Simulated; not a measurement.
# Ru3Zr3Si3, PBEsol: a self-consistent calculation at fixed positions

Program: an electronic-structure code (development build), plane waves with its own PAW datasets. The cell matches entry 1527597 of the Crystallography Open Database, at 1.014 times its volume per atom.

## Input

Lengths are in Å, energies in eV and positions fractional. Keys for the starting density, mixing and convergence are left out.

```yaml
crystal:
  lattice:
    - [6.71424594, 0.0, 0.0]
    - [-3.35712297, 5.81470696, 0.0]
    - [0.0, 0.0, 3.68842527]
  atoms:
    - { symbol: Ru, position: [0.248, 0.0, 0.0] }
    - { symbol: Ru, position: [0.752, 0.752, 0.0] }
    - { symbol: Ru, position: [0.0, 0.248, 0.0] }
    - { symbol: Zr, position: [0.58, 0.0, 0.5] }
    - { symbol: Zr, position: [0.42, 0.42, 0.5] }
    - { symbol: Zr, position: [0.0, 0.58, 0.5] }
    - { symbol: Si, position: [0.0, 0.0, 0.5] }
    - { symbol: Si, position: [0.3333, 0.6667, 0.0] }
    - { symbol: Si, position: [0.6667, 0.3333, 0.0] }
kpoints:
  mp_grid: { grid: [3, 3, 5], shift: [0.0, 0.0, 0.0] }
magnetization:
  spin_polarized: false
scf:
  occupations: { method: fermi_dirac }
  lower_state_search: "off"
hamiltonian:
  pseudopotentials: { kind: paw }
  xc: pbesol
basis:
  ecutwfc: 420
```

## Result

- Free energy: -31708.6596 eV per cell, -3523.1844 eV per atom (its zero depends on the PAW datasets)
- Energy extrapolated to zero smearing: -31708.5761 eV per cell
- Valence electrons: 96
- k-points at the start of the run: 12
- Spin: not polarised

Electrons near each atom are the smooth valence density's integral over a sphere (radii in Å: Ru 1.40, Zr 1.40, Si 1.40). The spheres may overlap, only waves up to 11 Å⁻¹ are summed, and the values aren't ionic charges.

| Atom | Electrons |
|---|---|
| Ru 1 | 15.32 |
| Ru 2 | 15.32 |
| Ru 3 | 15.32 |
| Zr 4 | 10.13 |
| Zr 5 | 10.13 |
| Zr 6 | 10.13 |
| Si 7 | 3.96 |
| Si 8 | 3.81 |
| Si 9 | 3.81 |

Long-wave Fourier components of the smooth valence density, as its integral over the cell times exp(-iG·r), in electrons:

| h k l | d, Å | Re | Im |
|---|---|---|---|
| 1 -1 0 | 5.815 | 6.89 | 0.00 |
| 0 1 0 | 5.815 | 6.89 | 0.00 |
| 1 0 0 | 5.815 | 6.89 | 0.00 |
| 0 0 1 | 3.688 | 13.9 | 0.00 |
| 2 -1 0 | 3.357 | -14.1 | 8.94 |
| 1 -2 0 | 3.357 | -14.1 | -8.94 |
| 1 1 0 | 3.357 | -14.1 | -8.94 |
| 1 -1 1 | 3.115 | 12.5 | 0.00 |
| 1 -1 -1 | 3.115 | 12.5 | 0.00 |
| 0 1 1 | 3.115 | 12.5 | 0.00 |
| 0 1 -1 | 3.115 | 12.5 | 0.00 |
| 1 0 1 | 3.115 | 12.5 | 0.00 |
| 1 0 -1 | 3.115 | 12.5 | 0.00 |
| 2 -2 0 | 2.907 | 2.31 | 0.00 |

This state isn't known to be the ground state.
